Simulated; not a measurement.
# ZnSe2, PBE with spin-orbit coupling: a self-consistent calculation at fixed positions

Program: an electronic-structure code (development build), plane waves with its own PAW datasets. The cell is a known structure type with other elements put in, at an estimated volume. It was generated, and needn't be a real material.

## Input

Lengths are in Å, energies in eV and positions fractional. Keys for the starting density, mixing and convergence are left out.

```yaml
crystal:
  lattice:
    - [3.691947, 0.0, 0.0]
    - [-1.845974, 3.197322, 0.0]
    - [0.0, 0.0, 5.681255]
  atoms:
    - { symbol: Zn, position: [0.0, 0.0, 0.0] }
    - { symbol: Se, position: [0.33333, 0.66667, 0.25] }
    - { symbol: Se, position: [0.66667, 0.33333, 0.75] }
kpoints:
  mp_grid: { grid: [6, 6, 3], shift: [0.0, 0.0, 0.0] }
magnetization:
  noncollinear: true
  spin_orbit: true
scf:
  occupations: { method: fermi_dirac }
hamiltonian:
  pseudopotentials: { kind: paw_fr }
  xc: pbe
basis:
  ecutwfc: 420
```

## Result

- Free energy: -14257.6174 eV per cell, -4752.5391 eV per atom (its zero depends on the PAW datasets)
- Energy extrapolated to zero smearing: -14257.5720 eV per cell
- Valence electrons: 44
- k-points at the start of the run: 17
- Spin: spinor wavefunctions, with every site's spin moment under 0.01 μB

Electrons near each atom are the smooth valence density's integral over a sphere (radii in Å: Zn 1.40, Se 1.40). The spheres may overlap, only waves up to 11 Å⁻¹ are summed, and the values aren't ionic charges.

| Atom | Electrons |
|---|---|
| Zn 1 | 11.41 |
| Se 2 | 14.84 |
| Se 3 | 14.84 |

Long-wave Fourier components of the smooth valence density, as the integral over the cell of the density times exp(-iG·r), in electrons:

| h k l | d, Å | Re | Im |
|---|---|---|---|
| 0 0 1 | 5.681 | 10.6 | 0.00 |
| 0 1 0 | 3.197 | -2.58 | 0.00 |
| 1 0 0 | 3.197 | -2.58 | 0.00 |
| 1 -1 0 | 3.197 | -2.58 | 0.00 |
| 0 0 2 | 2.841 | -12.7 | 0.00 |
| 1 -1 1 | 2.786 | 25.9 | 0.00 |
| 1 -1 -1 | 2.786 | -9.82 | 0.00 |
| 0 1 1 | 2.786 | 25.9 | 0.00 |
| 0 1 -1 | 2.786 | -9.82 | 0.00 |
| 1 0 1 | 2.786 | -9.82 | 0.00 |
| 1 0 -1 | 2.786 | 25.9 | 0.00 |
| 1 -1 2 | 2.124 | 14.9 | 0.00 |
| 1 -1 -2 | 2.124 | 14.9 | 0.00 |
| 0 1 2 | 2.124 | 14.9 | 0.00 |

This state isn't known to be the ground state.
